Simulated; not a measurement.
# Ho3CoO, r2SCAN: a self-consistent calculation at fixed positions

Program: an electronic-structure code (development build), plane waves with its own PAW datasets. The cell is a known structure type with other elements put in, at an estimated volume. It was generated, and needn't be a real material.

## Input

Lengths are in Å, energies in eV and positions fractional. Keys for the starting density, mixing and convergence are left out.

```yaml
crystal:
  lattice:
    - [4.57009, 0.0, 0.0]
    - [0.0, 4.57009, 0.0]
    - [0.0, 0.0, 4.57009]
  atoms:
    - { symbol: Ho, position: [0.5, 0.0, 0.0] }
    - { symbol: Ho, position: [0.0, 0.5, 0.0] }
    - { symbol: Ho, position: [0.0, 0.0, 0.5] }
    - { symbol: Co, position: [0.5, 0.5, 0.5] }
    - { symbol: O, position: [0.0, 0.0, 0.0] }
kpoints:
  mp_grid: { grid: [4, 4, 4], shift: [0.0, 0.0, 0.0] }
magnetization:
  spin_polarized: false
scf:
  occupations: { method: fermi_dirac }
  lower_state_search: standard
hamiltonian:
  pseudopotentials: { kind: paw }
  xc: r2scan
basis:
  ecutwfc: 500
```

## Result

- Free energy: -39686.4733 eV per cell, -7937.2947 eV per atom (its zero depends on the PAW datasets)
- Energy extrapolated to zero smearing: -39685.9342 eV per cell
- Valence electrons: 86
- k-points at the start of the run: 36 (the crystal's symmetry wasn't imposed)
- Spin: not polarised

Electrons near each atom are the smooth valence density's integral over a sphere (radii in Å: Ho 1.40, Co 1.39, O 0.95). The spheres may overlap, only waves up to 11 Å⁻¹ are summed, and the values aren't ionic charges.

| Atom | Electrons |
|---|---|
| Ho 1 | 19.12 |
| Ho 2 | 19.12 |
| Ho 3 | 19.12 |
| Co 4 | 16.30 |
| O 5 | 5.86 |

Long-wave Fourier components of the smooth valence density, as its integral over the cell times exp(-iG·r), in electrons:

| h k l | d, Å | Re | Im |
|---|---|---|---|
| 0 0 1 | 4.570 | 7.23 | 0.00 |
| 0 1 0 | 4.570 | 7.23 | 0.00 |
| 1 0 0 | 4.570 | 7.23 | 0.00 |
| 0 1 1 | 3.232 | 3.55 | 0.00 |
| 0 1 -1 | 3.232 | 3.51 | 0.00 |
| 1 0 1 | 3.232 | 3.55 | 0.00 |
| 1 0 -1 | 3.232 | 3.51 | 0.00 |
| 1 1 0 | 3.232 | 3.55 | 0.00 |
| 1 -1 0 | 3.232 | 3.51 | 0.00 |
| 1 1 1 | 2.639 | -44.5 | 0.00 |
| 1 1 -1 | 2.639 | -44.5 | 0.00 |
| 1 -1 1 | 2.639 | -44.5 | 0.00 |
| 1 -1 -1 | 2.639 | -44.5 | 0.00 |
| 0 0 2 | 2.285 | 46.9 | 0.00 |

This state isn't known to be the ground state.
